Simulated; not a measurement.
# ZrRb2Cl6, r2SCAN: a self-consistent calculation at fixed positions

Program: an electronic-structure code (development build), plane waves with its own PAW datasets. The cell is a known structure type with other elements put in, at an estimated volume, with no exact symmetry. It was generated, and needn't be a real material.

## Input

Lengths are in Å, energies in eV and positions fractional. Keys for the starting density, mixing and convergence are left out.

```yaml
crystal:
  lattice:
    - [-0.07685845, 5.18074257, 5.14463755]
    - [4.95615108, 0.03688751, 5.03089159]
    - [4.99991178, 5.11075731, -0.00687418]
  atoms:
    - { symbol: Zr, position: [0.996536, 0.979121, 0.016599] }
    - { symbol: Rb, position: [0.266811, 0.248723, 0.227948] }
    - { symbol: Rb, position: [0.76373, 0.756471, 0.723829] }
    - { symbol: Cl, position: [0.764521, 0.212142, 0.239486] }
    - { symbol: Cl, position: [0.276116, 0.72735, 0.236708] }
    - { symbol: Cl, position: [0.232853, 0.773382, 0.769109] }
    - { symbol: Cl, position: [0.746159, 0.248723, 0.766956] }
    - { symbol: Cl, position: [0.239422, 0.233179, 0.770055] }
    - { symbol: Cl, position: [0.792787, 0.763055, 0.205705] }
kpoints:
  mp_grid: { grid: [3, 3, 3], shift: [0.0, 0.0, 0.0] }
magnetization:
  spin_polarized: false
scf:
  occupations: { method: fermi_dirac, width: 0.0547 }
  lower_state_search: "off"
hamiltonian:
  pseudopotentials: { kind: paw }
  xc: r2scan
basis:
  ecutwfc: 500
```

## Result

- Free energy: -17271.2894 eV per cell, -1919.0322 eV per atom (its zero depends on the PAW datasets)
- Energy extrapolated to zero smearing: -17271.2894 eV per cell
- Valence electrons: 72
- k-points at the start of the run: 14
- Spin: not polarised

Electrons near each atom are the smooth valence density's integral over a sphere (radii in Å: Zr 1.40, Rb 1.40, Cl 1.28). The spheres may overlap, only waves up to 11 Å⁻¹ are summed, and the values aren't ionic charges.

| Atom | Electrons |
|---|---|
| Zr 1 | 10.39 |
| Rb 2 | 7.44 |
| Rb 3 | 7.44 |
| Cl 4 | 6.34 |
| Cl 5 | 6.24 |
| Cl 6 | 6.35 |
| Cl 7 | 6.25 |
| Cl 8 | 6.27 |
| Cl 9 | 6.44 |

Long-wave Fourier components of the smooth valence density, as the integral over the cell of the density times exp(-iG·r), in electrons:

| h k l | d, Å | Re | Im |
|---|---|---|---|
| 1 0 0 | 5.963 | 11.4 | -0.03 |
| 0 0 1 | 5.856 | 13.8 | -0.72 |
| 1 1 1 | 5.843 | 13.1 | 0.39 |
| 0 1 0 | 5.788 | 12.2 | 1.15 |
| 1 0 1 | 5.126 | 6.93 | -1.04 |
| 1 1 0 | 5.089 | 7.40 | 4.45 |
| 0 1 1 | 5.015 | 7.33 | -0.05 |
| 2 1 1 | 3.650 | 8.64 | 1.93 |
| 1 0 -1 | 3.615 | 8.78 | -0.98 |
| 1 -1 0 | 3.596 | 8.72 | -0.97 |
| 0 1 -1 | 3.575 | 8.32 | 0.36 |
| 1 1 2 | 3.574 | 8.47 | 2.23 |
| 1 2 1 | 3.530 | 8.78 | 1.51 |
| 2 0 1 | 3.113 | 8.83 | -0.59 |

This state isn't known to be the ground state.
